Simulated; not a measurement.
# F8Cs2As2, r2SCAN: a self-consistent calculation at fixed positions

Program: an electronic-structure code (development build), plane waves with its own PAW datasets. The cell is strained, with displaced atoms. It was generated, and needn't be a real material.

## Input

Lengths are in Å, energies in eV and positions fractional. Keys for the starting density, mixing and convergence are left out.

```yaml
crystal:
  lattice:
    - [6.576257, 0.022846, 0.042448]
    - [0.016874, 4.808866, -0.005168]
    - [-3.109768, -0.019336, 7.91706]
  atoms:
    - { symbol: F, position: [0.572495, 0.96069, 0.691591] }
    - { symbol: F, position: [0.462174, 0.437983, 0.290091] }
    - { symbol: Cs, position: [0.097421, 0.751677, 0.775644] }
    - { symbol: Cs, position: [0.932938, 0.25624, 0.246674] }
    - { symbol: F, position: [0.505019, 0.38644, 0.841754] }
    - { symbol: F, position: [0.538467, 0.885617, 0.124511] }
    - { symbol: As, position: [0.578389, 0.293957, 0.703538] }
    - { symbol: As, position: [0.413001, 0.805179, 0.302701] }
    - { symbol: F, position: [0.849435, 0.335704, 0.826382] }
    - { symbol: F, position: [0.17374, 0.815542, 0.172057] }
    - { symbol: F, position: [0.18839, 0.252643, 0.577229] }
    - { symbol: F, position: [0.808124, 0.759346, 0.423891] }
kpoints:
  mp_grid: { grid: [3, 4, 3], shift: [0.0, 0.5, 0.0] }
magnetization:
  spin_polarized: false
scf:
  occupations: { method: fermi_dirac, width: 0.0273 }
  lower_state_search: "off"
hamiltonian:
  pseudopotentials: { kind: paw }
  xc: r2scan
basis:
  ecutwfc: 500
```

## Result

- Free energy: -27582.0715 eV per cell, -2298.5060 eV per atom (its zero depends on the PAW datasets)
- Energy extrapolated to zero smearing: -27582.0715 eV per cell
- Valence electrons: 104
- k-points at the start of the run: 18
- Spin: not polarised

Electrons near each atom are the smooth valence density's integral over a sphere (radii in Å: F 0.96, Cs 1.40, As 1.40). The spheres may overlap, only waves up to 11 Å⁻¹ are summed, and the values aren't ionic charges.

| Atom | Electrons |
|---|---|
| F 1 | 6.90 |
| F 2 | 6.73 |
| Cs 3 | 6.70 |
| Cs 4 | 6.70 |
| F 5 | 7.07 |
| F 6 | 6.67 |
| As 7 | 17.50 |
| As 8 | 15.45 |
| F 9 | 6.83 |
| F 10 | 6.95 |
| F 11 | 6.69 |
| F 12 | 6.67 |

Long-wave Fourier components of the smooth valence density, as its integral over the cell times exp(-iG·r), in electrons:

| h k l | d, Å | Re | Im |
|---|---|---|---|
| 0 0 1 | 7.937 | -8.81 | 0.80 |
| 1 0 0 | 6.136 | -24.8 | 1.14 |
| 1 0 -1 | 6.012 | 15.4 | 0.65 |
| 0 1 0 | 4.809 | 0.41 | -0.83 |
| 1 0 1 | 4.181 | -11.2 | -0.23 |
| 0 1 -1 | 4.117 | -30.1 | 9.24 |
| 0 1 1 | 4.109 | 28.5 | -6.53 |
| 1 0 -2 | 4.065 | 25.4 | -2.18 |
| 0 0 2 | 3.969 | -39.2 | 0.03 |
| 1 1 0 | 3.796 | 9.37 | -2.57 |
| 1 -1 0 | 3.775 | -11.2 | -3.41 |
| 1 1 -1 | 3.769 | 31.8 | -2.81 |
| 1 -1 -1 | 3.742 | -31.8 | -1.28 |
| 2 0 -1 | 3.287 | -16.5 | -2.25 |

This state isn't known to be the ground state.
